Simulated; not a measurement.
# Mn, a composed functional: a self-consistent calculation at fixed positions

Program: an electronic-structure code (development build), plane waves with its own PAW datasets. The cell is a known structure type with other elements put in, at an estimated volume. It was generated, and needn't be a real material.

## Input

Lengths are in Å, energies in eV and positions fractional. Keys for the starting density, mixing and convergence are left out.

```yaml
crystal:
  lattice:
    - [-1.513323, 1.513323, 1.513323]
    - [1.513323, -1.513323, 1.513323]
    - [1.513323, 1.513323, -1.513323]
  atoms:
    - { symbol: Mn, position: [0.0, 0.0, 0.0], spin: 4.5 }
kpoints:
  mp_grid: { grid: [8, 8, 8], shift: [0, 0, 0] }
magnetization:
  spin_polarized: true
scf:
  occupations: { method: fermi_dirac, width: 0.0173 }
hamiltonian:
  pseudopotentials: { kind: paw }
  xc:
    exchange: pbe
    correlation: pbe
    exx: { coeff: 0.361, omega: 0.235 }
basis:
  ecutwfc: 420
```

## Result

- Free energy: -3897.5017 eV per cell, -3897.5017 eV per atom (its zero depends on the PAW datasets)
- Energy extrapolated to zero smearing: -3897.5015 eV per cell
- Valence electrons: 15
- k-points at the start of the run: 29
- Spin: collinear
- Total spin moment of the cell: about 4.1 μB

Electrons near each atom are the smooth valence density's integral over a sphere (radii in Å: Mn 1.40). The spheres may overlap, only waves up to 11 Å⁻¹ are summed, and the values aren't ionic charges. The spin moments are the program's own, from other spheres that don't overlap.

| Atom | Electrons | Spin moment, μB |
|---|---|---|
| Mn 1 | 14.46 | 4.05 |

Long-wave Fourier components of the smooth valence density, as its integral over the cell times exp(-iG·r), in electrons:

| h k l | d, Å | Re | Im |
|---|---|---|---|
| 1 0 -1 | 2.140 | 8.00 | 0.00 |
| 1 -1 0 | 2.140 | 8.00 | 0.00 |
| 0 0 1 | 2.140 | 8.00 | 0.00 |
| 0 1 0 | 2.140 | 8.00 | 0.00 |
| 0 1 -1 | 2.140 | 8.00 | 0.00 |
| 1 0 0 | 2.140 | 8.00 | 0.00 |
| 1 -1 -1 | 1.513 | 5.41 | 0.00 |
| 1 1 -1 | 1.513 | 5.41 | 0.00 |
| 1 -1 1 | 1.513 | 5.41 | 0.00 |
| 2 0 -1 | 1.236 | 3.67 | 0.00 |
| 2 -1 0 | 1.236 | 3.67 | 0.00 |
| 2 -1 -1 | 1.236 | 3.67 | 0.00 |
| 0 1 1 | 1.236 | 3.67 | 0.00 |
| 0 1 -2 | 1.236 | 3.67 | 0.00 |

This state isn't known to be the ground state.
